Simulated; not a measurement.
# Br4Cu4Se4Hg4, r2SCAN: a self-consistent calculation at fixed positions

Program: an electronic-structure code (development build), plane waves with its own PAW datasets. The cell matches entry 1534975 of the Crystallography Open Database, at 0.976 times its volume per atom.

## Input

Lengths are in Å, energies in eV and positions fractional. Keys for the starting density, mixing and convergence are left out.

```yaml
crystal:
  lattice:
    - [10.119014, 0.0, 0.0]
    - [0.0, 4.277344, 0.0]
    - [0.0, 0.0, 9.181609]
  atoms:
    - { symbol: Br, position: [0.25, 0.0, 0.4623] }
    - { symbol: Br, position: [0.75, 0.0, 0.5377] }
    - { symbol: Cu, position: [0.0925, 0.0, 0.2163] }
    - { symbol: Cu, position: [0.4075, 0.0, 0.2163] }
    - { symbol: Cu, position: [0.5925, 0.0, 0.7837] }
    - { symbol: Cu, position: [0.9075, 0.0, 0.7837] }
    - { symbol: Br, position: [0.25, 0.0, 0.0188] }
    - { symbol: Br, position: [0.75, 0.0, 0.9812] }
    - { symbol: Se, position: [0.0078, 0.5, 0.7659] }
    - { symbol: Se, position: [0.4922, 0.5, 0.7659] }
    - { symbol: Se, position: [0.5078, 0.5, 0.2341] }
    - { symbol: Se, position: [0.9922, 0.5, 0.2341] }
    - { symbol: Hg, position: [0.25, 0.5, 0.78217] }
    - { symbol: Hg, position: [0.75, 0.5, 0.21783] }
    - { symbol: Hg, position: [0.0, 0.5, 0.5] }
    - { symbol: Hg, position: [0.5, 0.5, 0.5] }
kpoints:
  mp_grid: { grid: [2, 4, 2], shift: [0.5, 0.5, 0.5] }
magnetization:
  spin_polarized: false
scf:
  occupations: { method: fermi_dirac }
  lower_state_search: "off"
hamiltonian:
  pseudopotentials: { kind: paw }
  xc: r2scan
basis:
  ecutwfc: 500
```

## Result

- Free energy: -114925.6552 eV per cell, -7182.8535 eV per atom (its zero depends on the PAW datasets)
- Energy extrapolated to zero smearing: -114925.6552 eV per cell
- Valence electrons: 248
- k-points at the start of the run: 2
- Spin: not polarised

Electrons near each atom are the smooth valence density's integral over a sphere (radii in Å: Br 1.40, Cu 1.40, Se 1.40, Hg 1.40). The spheres may overlap, only waves up to 11 Å⁻¹ are summed, and the values aren't ionic charges.

| Atom | Electrons |
|---|---|
| Br 1 | 6.07 |
| Br 2 | 6.07 |
| Cu 3 | 18.53 |
| Cu 4 | 18.53 |
| Cu 5 | 18.53 |
| Cu 6 | 18.53 |
| Br 7 | 6.19 |
| Br 8 | 6.19 |
| Se 9 | 15.27 |
| Se 10 | 15.27 |
| Se 11 | 15.27 |
| Se 12 | 15.27 |
| Hg 13 | 18.66 |
| Hg 14 | 18.66 |
| Hg 15 | 18.62 |
| Hg 16 | 18.62 |

Long-wave Fourier components of the smooth valence density, as its integral over the cell times exp(-iG·r), in electrons:

| h k l | d, Å | Re | Im |
|---|---|---|---|
| 0 0 1 | 9.182 | -8.36 | 0.00 |
| 1 0 1 | 6.800 | -4.50 | 0.00 |
| 1 0 -1 | 6.800 | 4.50 | 0.00 |
| 2 0 0 | 5.059 | 61.2 | 0.00 |
| 0 0 2 | 4.591 | -92.6 | 0.00 |
| 2 0 1 | 4.431 | -27.2 | 0.00 |
| 2 0 -1 | 4.431 | -27.2 | 0.00 |
| 0 1 0 | 4.277 | -30.0 | 0.00 |
| 1 0 2 | 4.181 | -0.23 | 0.00 |
| 1 0 -2 | 4.181 | 0.23 | 0.00 |
| 0 1 1 | 3.877 | 32.4 | 0.00 |
| 0 1 -1 | 3.877 | 32.4 | 0.00 |
| 1 1 1 | 3.621 | -66.6 | 0.00 |
| 1 1 -1 | 3.621 | 66.6 | 0.00 |

This state isn't known to be the ground state.
